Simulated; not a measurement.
# Li, PBE: a self-consistent calculation at fixed positions

Program: an electronic-structure code (development build), plane waves with its own PAW datasets. The system is an isolated atom, molecule or cluster in a periodic box.

## Input

Lengths are in Å, energies in eV and positions fractional. Keys for the starting density, mixing and convergence are left out.

```yaml
crystal:
  lattice:
    - [10.883573, 0.0, 0.0]
    - [0.0, 10.214229, 0.0]
    - [0.0, 0.0, 10.062619]
  atoms:
    - { symbol: Li, position: [0.22961, 0.516508, 0.558974] }
kpoints:
  mp_grid: { grid: [1, 1, 1], shift: [0.0, 0.0, 0.0] }
magnetization:
  spin_polarized: false
scf:
  occupations: { method: fermi_dirac }
  lower_state_search: "off"
hamiltonian:
  pseudopotentials: { kind: paw }
  xc: pbe
basis:
  ecutwfc: 420
```

## Result

- Free energy: -202.9453 eV per cell, -202.9453 eV per atom (its zero depends on the PAW datasets)
- Energy extrapolated to zero smearing: -202.8760 eV per cell
- Valence electrons: 3
- k-points at the start of the run: 1
- Spin: not polarised

Electrons near each atom are the smooth valence density's integral over a sphere (radii in Å: Li 1.40). The spheres may overlap, only waves up to 11 Å⁻¹ are summed, and the values aren't ionic charges.

| Atom | Electrons |
|---|---|
| Li 1 | 2.20 |

Long-wave Fourier components of the smooth valence density, as its integral over the cell times exp(-iG·r), in electrons:

| h k l | d, Å | Re | Im |
|---|---|---|---|
| 1 0 0 | 10.884 | 0.35 | -2.71 |
| 0 1 0 | 10.214 | -2.68 | 0.28 |
| 0 0 1 | 10.063 | -2.50 | 0.97 |
| 1 1 0 | 7.448 | -0.06 | 2.50 |
| 1 -1 0 | 7.448 | -0.57 | 2.44 |
| 1 0 1 | 7.388 | 0.60 | 2.42 |
| 1 0 -1 | 7.388 | -1.19 | 2.19 |
| 0 1 1 | 7.168 | 2.20 | -1.13 |
| 0 1 -1 | 7.168 | 2.39 | 0.65 |
| 1 1 1 | 5.987 | -0.79 | -2.19 |
| 1 1 -1 | 5.987 | 0.90 | -2.15 |
| 1 -1 1 | 5.987 | -0.32 | -2.31 |
| 1 -1 -1 | 5.987 | 1.32 | -1.92 |
| 2 0 0 | 5.442 | -2.18 | -0.57 |

This state isn't known to be the ground state.
